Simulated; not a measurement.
# Sn2Co2O8, LDA: a self-consistent calculation at fixed positions

Program: an electronic-structure code (development build), plane waves with its own PAW datasets. The cell is a known structure type with other elements put in, at an estimated volume. It was generated, and needn't be a real material.

## Input

Lengths are in Å, energies in eV and positions fractional. Keys for the starting density, mixing and convergence are left out.

```yaml
crystal:
  lattice:
    - [5.10440691, 0.0, 0.0]
    - [0.0, 5.72648133, 0.0]
    - [-0.09462594, 0.0, 4.79734842]
  atoms:
    - { symbol: Sn, position: [0.25, 0.3175, 0.5] }
    - { symbol: Sn, position: [0.75, 0.6825, 0.5] }
    - { symbol: Co, position: [0.25, 0.8221, 0.0] }
    - { symbol: Co, position: [0.75, 0.1779, 0.0] }
    - { symbol: O, position: [0.901, 0.382, 0.26] }
    - { symbol: O, position: [0.599, 0.382, 0.74] }
    - { symbol: O, position: [0.099, 0.618, 0.74] }
    - { symbol: O, position: [0.401, 0.618, 0.26] }
    - { symbol: O, position: [0.438, 0.102, 0.217] }
    - { symbol: O, position: [0.062, 0.102, 0.783] }
    - { symbol: O, position: [0.562, 0.898, 0.783] }
    - { symbol: O, position: [0.938, 0.898, 0.217] }
kpoints:
  mp_grid: { grid: [4, 3, 4], shift: [0.5, 0.5, 0.0] }
magnetization:
  spin_polarized: false
scf:
  occupations: { method: gaussian, width: 0.0212 }
  lower_state_search: "off"
hamiltonian:
  pseudopotentials: { kind: paw }
  xc: lda
basis:
  ecutwfc: 420
```

## Result

- Free energy: -26318.3141 eV per cell, -2193.1928 eV per atom (its zero depends on the PAW datasets)
- Energy extrapolated to zero smearing: -26318.3120 eV per cell
- Valence electrons: 110
- k-points at the start of the run: 16
- Spin: not polarised

Electrons near each atom are the smooth valence density's integral over a sphere (radii in Å: Sn 1.40, Co 1.39, O 0.95). The spheres may overlap, only waves up to 11 Å⁻¹ are summed, and the values aren't ionic charges.

| Atom | Electrons |
|---|---|
| Sn 1 | 12.42 |
| Sn 2 | 12.42 |
| Co 3 | 17.23 |
| Co 4 | 17.23 |
| O 5 | 5.59 |
| O 6 | 5.59 |
| O 7 | 5.59 |
| O 8 | 5.59 |
| O 9 | 5.53 |
| O 10 | 5.53 |
| O 11 | 5.53 |
| O 12 | 5.53 |

Long-wave Fourier components of the smooth valence density, as its integral over the cell times exp(-iG·r), in electrons:

| h k l | d, Å | Re | Im |
|---|---|---|---|
| 0 1 0 | 5.726 | 5.28 | 0.00 |
| 0 0 1 | 4.797 | 11.0 | 0.00 |
| 1 1 0 | 3.810 | 10.6 | 0.00 |
| 1 -1 0 | 3.810 | -10.6 | 0.00 |
| 0 1 1 | 3.677 | 23.5 | 0.00 |
| 0 1 -1 | 3.677 | 23.5 | 0.00 |
| 1 1 -1 | 3.005 | 35.7 | 0.00 |
| 1 -1 -1 | 3.005 | -35.7 | 0.00 |
| 1 1 1 | 2.962 | 35.1 | 0.00 |
| 1 -1 1 | 2.962 | -35.1 | 0.00 |
| 0 2 0 | 2.863 | -18.8 | 0.00 |
| 2 0 0 | 2.552 | -20.5 | 0.00 |
| 1 2 0 | 2.497 | 13.4 | 0.00 |
| 1 -2 0 | 2.497 | -13.4 | 0.00 |

This state isn't known to be the ground state.
